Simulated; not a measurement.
# Tl2Se4In2, r2SCAN0: a self-consistent calculation at fixed positions

Program: an electronic-structure code (development build), plane waves with its own PAW datasets. The cell is a known structure type with other elements put in, at an estimated volume. It was generated, and needn't be a real material.

## Input

Lengths are in Å, energies in eV and positions fractional. Keys for the starting density, mixing and convergence are left out.

```yaml
crystal:
  lattice:
    - [-4.055349, 4.055349, 3.437097]
    - [4.055349, -4.055349, 3.437097]
    - [4.055349, 4.055349, -3.437097]
  atoms:
    - { symbol: Tl, position: [0.25, 0.25, 0.0] }
    - { symbol: Tl, position: [0.75, 0.75, 0.0] }
    - { symbol: Se, position: [0.68, 0.18, 0.86] }
    - { symbol: Se, position: [0.18, 0.32, 0.5] }
    - { symbol: Se, position: [0.32, 0.82, 0.14] }
    - { symbol: Se, position: [0.82, 0.68, 0.5] }
    - { symbol: In, position: [0.75, 0.25, 0.5] }
    - { symbol: In, position: [0.25, 0.75, 0.5] }
kpoints:
  mp_grid: { grid: [2, 2, 2], shift: [0, 0, 0] }
magnetization:
  spin_polarized: false
scf:
  occupations: { method: fermi_dirac, width: 0.1071 }
hamiltonian:
  pseudopotentials: { kind: paw }
  xc: r2scan0
basis:
  ecutwfc: 500
```

## Result

The hybrid ran on the mesh above. Its free energy and density were then corrected to a 4×4×3 mesh, by adding the change that an r2SCAN run showed between the two meshes.

- Free energy: -56050.1481 eV per cell, -7006.2685 eV per atom (its zero depends on the PAW datasets)
- Valence electrons: 116
- k-points at the start of the run: 4
- Spin: not polarised

Electrons near each atom are the smooth valence density's integral over a sphere (radii in Å: Tl 1.40, Se 1.40, In 1.40). The spheres may overlap, only waves up to 11 Å⁻¹ are summed, and the values aren't ionic charges.

| Atom | Electrons |
|---|---|
| Tl 1 | 11.15 |
| Tl 2 | 11.15 |
| Se 3 | 14.98 |
| Se 4 | 14.98 |
| Se 5 | 14.98 |
| Se 6 | 14.98 |
| In 7 | 11.34 |
| In 8 | 11.34 |

Long-wave Fourier components of the smooth valence density, as its integral over the cell times exp(-iG·r), in electrons:

| h k l | d, Å | Re | Im |
|---|---|---|---|
| 0 0 1 | 5.735 | -10.7 | 0.00 |
| 1 -1 0 | 5.735 | -10.7 | 0.00 |
| 1 -1 1 | 4.055 | 3.78 | 0.00 |
| 1 -1 -1 | 4.055 | 3.78 | 0.00 |
| 1 1 -1 | 3.437 | 15.1 | 0.00 |
| 0 1 1 | 3.208 | 31.8 | 0.00 |
| 0 1 -2 | 3.208 | -31.8 | 0.00 |
| 1 0 1 | 3.208 | -31.8 | 0.00 |
| 1 0 -2 | 3.208 | 31.8 | 0.00 |
| 1 -2 0 | 3.208 | -31.8 | 0.00 |
| 1 -2 1 | 3.208 | 31.8 | 0.00 |
| 2 -1 0 | 3.208 | 31.8 | 0.00 |
| 2 -1 -1 | 3.208 | -31.8 | 0.00 |
| 0 2 -1 | 2.948 | -6.66 | 0.00 |

This state isn't known to be the ground state.
